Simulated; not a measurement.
# Cd2SbNbCa, r2SCAN: a self-consistent calculation at fixed positions

Program: an electronic-structure code (development build), plane waves with its own PAW datasets. The cell is a crystal's, with a point defect. It was generated, and needn't be a real material.

## Input

Lengths are in Å, energies in eV and positions fractional. Keys for the starting density, mixing and convergence are left out.

```yaml
crystal:
  lattice:
    - [2.275898, 3.915494, -0.01018]
    - [-2.294788, 3.9264, -0.008371]
    - [-0.002956, -0.017502, 7.34316]
  atoms:
    - { symbol: Cd, position: [0.334031, 0.31769, 0.635961] }
    - { symbol: Cd, position: [0.669422, 0.709596, 0.38338] }
    - { symbol: Sb, position: [0.342181, 0.318579, 0.229045] }
    - { symbol: Nb, position: [0.659762, 0.664828, 0.759504] }
    - { symbol: Ca, position: [0.023547, 0.983089, 0.023733] }
kpoints:
  mp_grid: { grid: [5, 5, 3], shift: [0.5, 0.5, 0.5] }
magnetization:
  spin_polarized: false
scf:
  occupations: { method: fermi_dirac }
  lower_state_search: "off"
hamiltonian:
  pseudopotentials: { kind: paw }
  xc: r2scan
basis:
  ecutwfc: 500
```

## Result

- Free energy: -29418.0547 eV per cell, -5883.6109 eV per atom (its zero depends on the PAW datasets)
- Energy extrapolated to zero smearing: -29417.9873 eV per cell
- Valence electrons: 78
- k-points at the start of the run: 38
- Spin: not polarised

Electrons near each atom are the smooth valence density's integral over a sphere (radii in Å: Cd 1.40, Sb 1.40, Nb 1.40, Ca 1.40). The spheres may overlap, only waves up to 11 Å⁻¹ are summed, and the values aren't ionic charges.

| Atom | Electrons |
|---|---|
| Cd 1 | 18.92 |
| Cd 2 | 18.85 |
| Sb 3 | 13.28 |
| Nb 4 | 11.19 |
| Ca 5 | 8.50 |

Long-wave Fourier components of the smooth valence density, as its integral over the cell times exp(-iG·r), in electrons:

| h k l | d, Å | Re | Im |
|---|---|---|---|
| 0 0 1 | 7.343 | -14.8 | -1.62 |
| 0 1 0 | 3.957 | -12.5 | -0.82 |
| 1 0 0 | 3.941 | -19.3 | -2.64 |
| 1 1 0 | 3.921 | -23.2 | 3.17 |
| 0 0 2 | 3.671 | -12.5 | -3.80 |
| 0 1 -1 | 3.486 | 8.05 | 0.80 |
| 0 1 1 | 3.481 | 16.1 | -4.84 |
| 1 0 -1 | 3.477 | 12.1 | -2.48 |
| 1 0 1 | 3.468 | 18.5 | -3.41 |
| 1 1 -1 | 3.466 | 19.3 | -1.34 |
| 1 1 1 | 3.452 | 18.1 | 1.74 |
| 0 1 -2 | 2.694 | 37.0 | 4.34 |
| 1 0 -2 | 2.690 | 36.4 | 3.98 |
| 0 1 2 | 2.689 | -14.0 | 6.45 |

This state isn't known to be the ground state.
